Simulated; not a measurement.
# Zr8O23Ba8, r2SCAN: a self-consistent calculation at fixed positions

Program: an electronic-structure code (development build), plane waves with its own PAW datasets. The cell is a crystal's, with a point defect. It was generated, and needn't be a real material.

## Input

Lengths are in Å, energies in eV and positions fractional. Keys for the starting density, mixing and convergence are left out.

```yaml
crystal:
  lattice:
    - [8.36000978, 0.0, 0.0]
    - [0.0, 8.36000978, 0.0]
    - [0.0, 0.0, 8.36000978]
  atoms:
    - { symbol: Zr, position: [0.0, 0.0, 0.0] }
    - { symbol: Zr, position: [0.0, 0.0, 0.5] }
    - { symbol: Zr, position: [0.0, 0.5, 0.0] }
    - { symbol: Zr, position: [0.0, 0.5, 0.5] }
    - { symbol: Zr, position: [0.5, 0.0, 0.0] }
    - { symbol: Zr, position: [0.5, 0.0, 0.5] }
    - { symbol: Zr, position: [0.5, 0.5, 0.0], spin: 0.5 }
    - { symbol: Zr, position: [0.5, 0.5, 0.5], spin: 0.5 }
    - { symbol: O, position: [0.25, 0.0, 0.0] }
    - { symbol: O, position: [0.25, 0.0, 0.5] }
    - { symbol: O, position: [0.25, 0.5, 0.0] }
    - { symbol: O, position: [0.25, 0.5, 0.5] }
    - { symbol: O, position: [0.75, 0.0, 0.0] }
    - { symbol: O, position: [0.75, 0.0, 0.5] }
    - { symbol: O, position: [0.75, 0.5, 0.0] }
    - { symbol: O, position: [0.75, 0.5, 0.5] }
    - { symbol: O, position: [0.0, 0.25, 0.0] }
    - { symbol: O, position: [0.0, 0.25, 0.5] }
    - { symbol: O, position: [0.0, 0.75, 0.0] }
    - { symbol: O, position: [0.0, 0.75, 0.5] }
    - { symbol: O, position: [0.5, 0.25, 0.0] }
    - { symbol: O, position: [0.5, 0.25, 0.5] }
    - { symbol: O, position: [0.5, 0.75, 0.0] }
    - { symbol: O, position: [0.5, 0.75, 0.5] }
    - { symbol: O, position: [0.0, 0.0, 0.25] }
    - { symbol: O, position: [0.0, 0.0, 0.75] }
    - { symbol: O, position: [0.0, 0.5, 0.25] }
    - { symbol: O, position: [0.0, 0.5, 0.75] }
    - { symbol: O, position: [0.5, 0.0, 0.25] }
    - { symbol: O, position: [0.5, 0.0, 0.75] }
    - { symbol: O, position: [0.5, 0.5, 0.25] }
    - { symbol: Ba, position: [0.25, 0.25, 0.25] }
    - { symbol: Ba, position: [0.25, 0.25, 0.75] }
    - { symbol: Ba, position: [0.25, 0.75, 0.25] }
    - { symbol: Ba, position: [0.25, 0.75, 0.75] }
    - { symbol: Ba, position: [0.75, 0.25, 0.25] }
    - { symbol: Ba, position: [0.75, 0.25, 0.75] }
    - { symbol: Ba, position: [0.75, 0.75, 0.25] }
    - { symbol: Ba, position: [0.75, 0.75, 0.75] }
kpoints:
  mp_grid: { grid: [2, 2, 2], shift: [0.0, 0.0, 0.0] }
magnetization:
  spin_polarized: true
scf:
  occupations: { method: fermi_dirac }
hamiltonian:
  pseudopotentials: { kind: paw }
  xc: r2scan
basis:
  ecutwfc: 500
total_charge: 1
```

## Result

- Free energy: -94442.7585 eV per cell, -2421.6092 eV per atom (its zero depends on the PAW datasets)
- Energy extrapolated to zero smearing: -94442.7568 eV per cell
- Valence electrons: 313
- k-points at the start of the run: 6
- Spin: collinear

Electrons near each atom are the smooth valence density's integral over a sphere (radii in Å: Zr 1.40, O 0.95, Ba 1.40). The spheres may overlap, only waves up to 11 Å⁻¹ are summed, and the values aren't ionic charges. The spin moments are the program's own, from other spheres that don't overlap.

| Atom | Electrons | Spin moment, μB |
|---|---|---|
| Zr 1 | 10.42 | 0.00 |
| Zr 2 | 10.42 | 0.00 |
| Zr 3 | 10.42 | 0.00 |
| Zr 4 | 10.42 | 0.00 |
| Zr 5 | 10.42 | 0.00 |
| Zr 6 | 10.42 | 0.00 |
| Zr 7 | 10.28 | -0.04 |
| Zr 8 | 10.28 | -0.04 |
| O 9 | 5.76 | 0.00 |
| O 10 | 5.76 | 0.00 |
| O 11 | 5.76 | 0.00 |
| O 12 | 5.76 | 0.00 |
| O 13 | 5.76 | 0.00 |
| O 14 | 5.76 | 0.00 |
| O 15 | 5.76 | 0.00 |
| O 16 | 5.76 | 0.00 |
| O 17 | 5.76 | 0.00 |
| O 18 | 5.76 | 0.00 |
| O 19 | 5.76 | 0.00 |
| O 20 | 5.76 | 0.00 |
| O 21 | 5.76 | 0.00 |
| O 22 | 5.76 | 0.00 |
| O 23 | 5.76 | 0.00 |
| O 24 | 5.76 | 0.00 |
| O 25 | 5.76 | 0.00 |
| O 26 | 5.76 | -0.01 |
| O 27 | 5.76 | 0.00 |
| O 28 | 5.76 | 0.00 |
| O 29 | 5.76 | 0.00 |
| O 30 | 5.76 | 0.00 |
| O 31 | 5.74 | -0.04 |
| Ba 32 | 7.36 | 0.00 |
| Ba 33 | 7.36 | -0.02 |
| Ba 34 | 7.36 | 0.00 |
| Ba 35 | 7.36 | -0.02 |
| Ba 36 | 7.36 | 0.00 |
| Ba 37 | 7.36 | -0.02 |
| Ba 38 | 7.36 | 0.00 |
| Ba 39 | 7.36 | -0.02 |

Long-wave Fourier components of the smooth valence density, as its integral over the cell times exp(-iG·r), in electrons:

| h k l | d, Å | Re | Im |
|---|---|---|---|
| 0 0 1 | 8.360 | 0.00 | -5.91 |
| 0 1 0 | 8.360 | 6.02 | 0.00 |
| 1 0 0 | 8.360 | 6.02 | 0.00 |
| 0 1 1 | 5.911 | 0.00 | 5.70 |
| 0 1 -1 | 5.911 | 0.00 | -5.70 |
| 1 0 1 | 5.911 | 0.00 | 5.70 |
| 1 0 -1 | 5.911 | 0.00 | -5.70 |
| 1 1 0 | 5.911 | -5.77 | 0.00 |
| 1 -1 0 | 5.911 | -5.77 | 0.00 |
| 1 1 1 | 4.827 | 0.00 | -5.53 |
| 1 1 -1 | 4.827 | 0.00 | 5.53 |
| 1 -1 1 | 4.827 | 0.00 | -5.53 |
| 1 -1 -1 | 4.827 | 0.00 | 5.53 |
| 0 0 2 | 4.180 | 67.0 | 0.00 |

This state isn't known to be the ground state.
